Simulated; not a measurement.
# Re2Cd2Si2, PBE: a self-consistent calculation at fixed positions

Program: an electronic-structure code (development build), plane waves with its own PAW datasets. The cell is a known structure type with other elements put in, at an estimated volume. It was generated, and needn't be a real material.

## Input

Lengths are in Å, energies in eV and positions fractional. Keys for the starting density, mixing and convergence are left out.

```yaml
crystal:
  lattice:
    - [3.318732, 0.0, 0.0]
    - [0.0, 3.318732, 0.0]
    - [0.0, 0.0, 8.368]
  atoms:
    - { symbol: Re, position: [0.75, 0.75, 0.73063] }
    - { symbol: Re, position: [0.25, 0.25, 0.26937] }
    - { symbol: Cd, position: [0.25, 0.25, 0.9146] }
    - { symbol: Cd, position: [0.75, 0.75, 0.0854] }
    - { symbol: Si, position: [0.75, 0.75, 0.4152] }
    - { symbol: Si, position: [0.25, 0.25, 0.5848] }
kpoints:
  mp_grid: { grid: [5, 5, 2], shift: [0.0, 0.0, 0.5] }
magnetization:
  spin_polarized: false
scf:
  occupations: { method: fermi_dirac }
  lower_state_search: "off"
hamiltonian:
  pseudopotentials: { kind: paw }
  xc: pbe
basis:
  ecutwfc: 420
```

## Result

- Free energy: -39515.0109 eV per cell, -6585.8352 eV per atom (its zero depends on the PAW datasets)
- Energy extrapolated to zero smearing: -39514.9499 eV per cell
- Valence electrons: 78
- k-points at the start of the run: 6
- Spin: not polarised

Electrons near each atom are the smooth valence density's integral over a sphere (radii in Å: Re 1.40, Cd 1.40, Si 1.40). The spheres may overlap, only waves up to 11 Å⁻¹ are summed, and the values aren't ionic charges.

| Atom | Electrons |
|---|---|
| Re 1 | 13.68 |
| Re 2 | 13.68 |
| Cd 3 | 19.16 |
| Cd 4 | 19.16 |
| Si 5 | 3.59 |
| Si 6 | 3.59 |

Long-wave Fourier components of the smooth valence density, as its integral over the cell times exp(-iG·r), in electrons:

| h k l | d, Å | Re | Im |
|---|---|---|---|
| 0 0 1 | 8.368 | 23.1 | 0.00 |
| 0 0 2 | 4.184 | -3.79 | 0.00 |
| 0 1 1 | 3.085 | -1.67 | 0.00 |
| 0 1 -1 | 3.085 | 1.67 | 0.00 |
| 1 0 1 | 3.085 | -1.67 | 0.00 |
| 1 0 -1 | 3.085 | 1.67 | 0.00 |
| 0 0 3 | 2.789 | 4.61 | 0.00 |
| 0 1 2 | 2.600 | 23.5 | 0.00 |
| 0 1 -2 | 2.600 | -23.5 | 0.00 |
| 1 0 2 | 2.600 | 23.5 | 0.00 |
| 1 0 -2 | 2.600 | -23.5 | 0.00 |
| 1 1 0 | 2.347 | -34.5 | 0.00 |
| 1 -1 0 | 2.347 | 34.5 | 0.00 |
| 1 1 1 | 2.260 | -16.3 | 0.00 |

This state isn't known to be the ground state.
